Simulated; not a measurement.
# LiPtGe2, LDA: a self-consistent calculation at fixed positions

Program: an electronic-structure code (development build), plane waves with its own PAW datasets. The cell is a known structure type with other elements put in, at an estimated volume, with no exact symmetry. It was generated, and needn't be a real material.

## Input

Lengths are in Å, energies in eV and positions fractional. Keys for the starting density, mixing and convergence are left out.

```yaml
crystal:
  lattice:
    - [0.0626954, 3.14975186, 2.96604489]
    - [3.09080221, 0.09678199, 2.9319583]
    - [3.1040311, 3.12889315, 0.0835541]
  atoms:
    - { symbol: Li, position: [0.978849, 0.998115, 0.007623] }
    - { symbol: Pt, position: [0.496436, 0.511182, 0.497742] }
    - { symbol: Ge, position: [0.246489, 0.244819, 0.240571] }
    - { symbol: Ge, position: [0.764611, 0.749587, 0.733816] }
kpoints:
  mp_grid: { grid: [5, 5, 5], shift: [0.0, 0.0, 0.5] }
magnetization:
  spin_polarized: false
scf:
  occupations: { method: fermi_dirac }
  lower_state_search: "off"
hamiltonian:
  pseudopotentials: { kind: paw }
  xc: lda
basis:
  ecutwfc: 420
```

## Result

- Free energy: -20879.4865 eV per cell, -5219.8716 eV per atom (its zero depends on the PAW datasets)
- Energy extrapolated to zero smearing: -20879.4620 eV per cell
- Valence electrons: 49
- k-points at the start of the run: 63
- Spin: not polarised

Electrons near each atom are the smooth valence density's integral over a sphere (radii in Å: Li 1.40, Pt 1.40, Ge 1.40). The spheres may overlap, only waves up to 11 Å⁻¹ are summed, and the values aren't ionic charges.

| Atom | Electrons |
|---|---|
| Li 1 | 3.21 |
| Pt 2 | 17.32 |
| Ge 3 | 13.21 |
| Ge 4 | 13.19 |

Long-wave Fourier components of the smooth valence density, as its integral over the cell times exp(-iG·r), in electrons:

| h k l | d, Å | Re | Im |
|---|---|---|---|
| 1 1 1 | 3.578 | -11.5 | 0.56 |
| 1 0 0 | 3.483 | -9.10 | -0.04 |
| 0 0 1 | 3.446 | -10.6 | -0.31 |
| 0 1 0 | 3.430 | -9.83 | 0.89 |
| 1 0 1 | 3.088 | -6.61 | -0.32 |
| 0 1 1 | 3.065 | -6.56 | -2.61 |
| 1 1 0 | 2.905 | -6.67 | 0.10 |
| 1 1 2 | 2.202 | 24.5 | 2.17 |
| 2 1 1 | 2.159 | 24.1 | 0.71 |
| 1 -1 0 | 2.150 | 24.0 | 0.05 |
| 1 2 1 | 2.126 | 23.7 | 0.66 |
| 1 0 -1 | 2.092 | 23.2 | -1.39 |
| 0 1 -1 | 2.076 | 23.1 | -1.42 |
| 2 1 2 | 1.887 | -3.03 | 0.37 |

This state isn't known to be the ground state.
